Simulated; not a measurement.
# Sn2O6Na4, r2SCAN: a self-consistent calculation at fixed positions

Program: an electronic-structure code (development build), plane waves with its own PAW datasets. The cell is a known structure type with other elements put in, at an estimated volume. It was generated, and needn't be a real material.

## Input

Lengths are in Å, energies in eV and positions fractional. Keys for the starting density, mixing and convergence are left out.

```yaml
crystal:
  lattice:
    - [0.0, 6.282792, 0.0]
    - [5.442651, -3.141396, 0.0]
    - [0.0, 0.0, -5.019972]
  atoms:
    - { symbol: Sn, position: [0.166, 0.0, 0.437] }
    - { symbol: Sn, position: [0.834, 0.0, 0.937] }
    - { symbol: O, position: [0.416, 0.26, 0.5] }
    - { symbol: O, position: [0.584, 0.74, 0.0] }
    - { symbol: O, position: [0.156, 0.74, 0.5] }
    - { symbol: O, position: [0.844, 0.26, 0.0] }
    - { symbol: Na, position: [0.505, 0.332, 0.0] }
    - { symbol: Na, position: [0.495, 0.668, 0.5] }
    - { symbol: Na, position: [0.173, 0.668, 0.0] }
    - { symbol: Na, position: [0.827, 0.332, 0.5] }
    - { symbol: O, position: [0.077, 0.0, 0.105] }
    - { symbol: O, position: [0.923, 0.0, 0.605] }
kpoints:
  mp_grid: { grid: [4, 4, 4], shift: [0.0, 0.0, 0.0] }
magnetization:
  spin_polarized: false
scf:
  occupations: { method: cold, width: 0.0184 }
  lower_state_search: "off"
hamiltonian:
  pseudopotentials: { kind: paw }
  xc: r2scan
basis:
  ecutwfc: 500
```

## Result

- Free energy: -21436.5308 eV per cell, -1786.3776 eV per atom (its zero depends on the PAW datasets)
- Energy extrapolated to zero smearing: -21436.5308 eV per cell
- Valence electrons: 100
- k-points at the start of the run: 21
- Spin: not polarised

Electrons near each atom are the smooth valence density's integral over a sphere (radii in Å: Sn 1.40, O 0.95, Na 1.40). The spheres may overlap, only waves up to 11 Å⁻¹ are summed, and the values aren't ionic charges.

| Atom | Electrons |
|---|---|
| Sn 1 | 15.63 |
| Sn 2 | 15.63 |
| O 3 | 6.00 |
| O 4 | 6.00 |
| O 5 | 6.00 |
| O 6 | 6.00 |
| Na 7 | 8.33 |
| Na 8 | 8.33 |
| Na 9 | 8.33 |
| Na 10 | 8.33 |
| O 11 | 6.12 |
| O 12 | 6.12 |

Long-wave Fourier components of the smooth valence density, as the integral over the cell of the density times exp(-iG·r), in electrons:

| h k l | d, Å | Re | Im |
|---|---|---|---|
| 0 1 0 | 5.443 | 16.7 | 0.00 |
| 1 0 0 | 5.441 | 9.40 | 0.00 |
| 1 -1 0 | 5.441 | 9.40 | 0.00 |
| 1 0 1 | 3.690 | -9.15 | 12.7 |
| 1 0 -1 | 3.690 | 9.15 | 12.7 |
| 1 -1 1 | 3.690 | -9.15 | 12.7 |
| 1 -1 -1 | 3.690 | 9.15 | 12.7 |
| 1 1 0 | 3.142 | 34.8 | 0.00 |
| 1 -2 0 | 3.142 | 34.8 | 0.00 |
| 2 -1 0 | 3.141 | -32.1 | 0.00 |
| 0 2 0 | 2.721 | -7.03 | 0.00 |
| 2 0 0 | 2.721 | 4.17 | 0.00 |
| 2 -2 0 | 2.721 | 4.17 | 0.00 |
| 1 1 1 | 2.663 | -7.30 | 17.2 |

This state isn't known to be the ground state.
